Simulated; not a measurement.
# Si4Al4Sr6, a composed functional: a self-consistent calculation at fixed positions

Program: an electronic-structure code (development build), plane waves with its own PAW datasets. The cell is strained, with displaced atoms. It was generated, and needn't be a real material.

## Input

Lengths are in Å, energies in eV and positions fractional. Keys for the starting density, mixing and convergence are left out.

```yaml
crystal:
  lattice:
    - [0.034105, -0.060416, 4.751768]
    - [7.975929, 0.119178, 0.057536]
    - [2.115954, 9.706453, -2.480397]
  atoms:
    - { symbol: Si, position: [0.410042, 0.302385, 0.736136] }
    - { symbol: Si, position: [0.442962, 0.848283, 0.717295] }
    - { symbol: Si, position: [0.595165, 0.172037, 0.253186] }
    - { symbol: Si, position: [0.67693, 0.661465, 0.295567] }
    - { symbol: Al, position: [0.430987, 0.046497, 0.849999] }
    - { symbol: Al, position: [0.46746, 0.48466, 0.893532] }
    - { symbol: Al, position: [0.652847, 0.489215, 0.108972] }
    - { symbol: Al, position: [0.588273, 0.978421, 0.100851] }
    - { symbol: Sr, position: [0.023193, 0.277592, 0.973849] }
    - { symbol: Sr, position: [0.033655, 0.773869, 0.961672] }
    - { symbol: Sr, position: [0.188889, 0.39287, 0.383499] }
    - { symbol: Sr, position: [0.23556, 0.872859, 0.382774] }
    - { symbol: Sr, position: [0.70561, 0.104893, 0.615517] }
    - { symbol: Sr, position: [0.794549, 0.57392, 0.646522] }
kpoints:
  mp_grid: { grid: [4, 3, 2], shift: [0.5, 0.0, 0.5] }
magnetization:
  spin_polarized: false
scf:
  occupations: { method: fermi_dirac }
  lower_state_search: "off"
hamiltonian:
  pseudopotentials: { kind: paw }
  xc: { exchange: r2scan, correlation: pbe }
basis:
  ecutwfc: 500
```

## Result

- Free energy: -26047.9780 eV per cell, -1860.5699 eV per atom (its zero depends on the PAW datasets)
- Energy extrapolated to zero smearing: -26047.9040 eV per cell
- Valence electrons: 88
- k-points at the start of the run: 12
- Spin: not polarised

Electrons near each atom are the smooth valence density's integral over a sphere (radii in Å: Si 1.40, Al 1.40, Sr 1.40). The spheres may overlap, only waves up to 11 Å⁻¹ are summed, and the values aren't ionic charges.

| Atom | Electrons |
|---|---|
| Si 1 | 3.70 |
| Si 2 | 3.44 |
| Si 3 | 3.21 |
| Si 4 | 3.22 |
| Al 5 | 2.67 |
| Al 6 | 2.43 |
| Al 7 | 2.25 |
| Al 8 | 2.13 |
| Sr 9 | 8.15 |
| Sr 10 | 8.07 |
| Sr 11 | 8.05 |
| Sr 12 | 8.04 |
| Sr 13 | 8.24 |
| Sr 14 | 8.08 |

Long-wave Fourier components of the smooth valence density, as its integral over the cell times exp(-iG·r), in electrons:

| h k l | d, Å | Re | Im |
|---|---|---|---|
| 0 0 1 | 9.641 | -2.29 | 5.31 |
| 0 1 0 | 7.762 | -1.21 | -1.91 |
| 0 1 1 | 6.867 | 0.87 | -0.21 |
| 0 1 -1 | 5.463 | -1.51 | -0.81 |
| 0 0 2 | 4.821 | 3.96 | 5.84 |
| 1 0 -1 | 4.640 | 18.5 | 0.38 |
| 0 1 2 | 4.596 | -2.19 | -1.84 |
| 1 0 0 | 4.585 | 3.84 | 0.13 |
| 1 1 0 | 4.082 | -4.63 | 0.34 |
| 1 -1 -1 | 4.048 | 0.97 | 0.61 |
| 0 2 1 | 3.927 | -2.49 | 3.04 |
| 1 1 -1 | 3.921 | 3.04 | 0.93 |
| 0 2 0 | 3.881 | -4.75 | 4.73 |
| 1 0 -2 | 3.867 | -8.21 | -11.8 |

This state isn't known to be the ground state.
